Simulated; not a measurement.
# Cd6Nb2, a composed functional: a self-consistent calculation at fixed positions

Program: an electronic-structure code (development build), plane waves with its own PAW datasets. The cell is strained, with displaced atoms. It was generated, and needn't be a real material.

## Input

Lengths are in Å, energies in eV and positions fractional. Keys for the starting density, mixing and convergence are left out.

```yaml
crystal:
  lattice:
    - [8.533909, -0.016116, 0.035792]
    - [-0.008058, 4.219851, -0.028496]
    - [0.017896, -0.028496, 4.18823]
  atoms:
    - { symbol: Cd, position: [0.992725, 0.518797, 0.47084] }
    - { symbol: Cd, position: [0.541639, 0.494985, 0.483254] }
    - { symbol: Cd, position: [0.236177, 0.024593, 0.538636] }
    - { symbol: Cd, position: [0.730145, 0.032572, 0.572366] }
    - { symbol: Cd, position: [0.271864, 0.493447, 0.989494] }
    - { symbol: Cd, position: [0.767604, 0.436935, 0.027393] }
    - { symbol: Nb, position: [0.03009, 0.031448, 0.00268] }
    - { symbol: Nb, position: [0.50113, 0.048352, 0.988508] }
kpoints:
  mp_grid: { grid: [2, 4, 4], shift: [0.5, 0.0, 0.0] }
magnetization:
  spin_polarized: false
scf:
  occupations: { method: fermi_dirac, width: 0.0527 }
  lower_state_search: "off"
hamiltonian:
  pseudopotentials: { kind: paw }
  xc: { exchange: r2scan, correlation: pbe }
basis:
  ecutwfc: 500
```

## Result

- Free energy: -58729.9865 eV per cell, -7341.2483 eV per atom (its zero depends on the PAW datasets)
- Energy extrapolated to zero smearing: -58729.9671 eV per cell
- Valence electrons: 146
- k-points at the start of the run: 16
- Spin: not polarised

Electrons near each atom are the smooth valence density's integral over a sphere (radii in Å: Cd 1.40, Nb 1.40). The spheres may overlap, only waves up to 11 Å⁻¹ are summed, and the values aren't ionic charges.

| Atom | Electrons |
|---|---|
| Cd 1 | 18.95 |
| Cd 2 | 19.04 |
| Cd 3 | 19.03 |
| Cd 4 | 19.10 |
| Cd 5 | 18.99 |
| Cd 6 | 19.06 |
| Nb 7 | 11.24 |
| Nb 8 | 11.28 |

Long-wave Fourier components of the smooth valence density, as its integral over the cell times exp(-iG·r), in electrons:

| h k l | d, Å | Re | Im |
|---|---|---|---|
| 1 0 0 | 8.534 | -0.81 | 3.55 |
| 2 0 0 | 4.267 | -15.0 | -9.01 |
| 0 1 0 | 4.220 | -13.7 | -15.8 |
| 0 0 1 | 4.188 | -11.7 | 5.12 |
| 1 -1 0 | 3.788 | -6.11 | -8.07 |
| 1 1 0 | 3.777 | 5.40 | -2.46 |
| 1 0 1 | 3.772 | 0.62 | -8.11 |
| 1 0 -1 | 3.747 | -1.60 | -2.20 |
| 2 -1 0 | 3.006 | -12.7 | -17.2 |
| 2 0 1 | 3.002 | -11.4 | 3.89 |
| 2 1 0 | 2.995 | -14.0 | -0.72 |
| 0 1 -1 | 2.993 | -12.2 | -20.1 |
| 2 0 -1 | 2.976 | -15.0 | 25.4 |
| 0 1 1 | 2.953 | -9.79 | 8.70 |

This state isn't known to be the ground state.
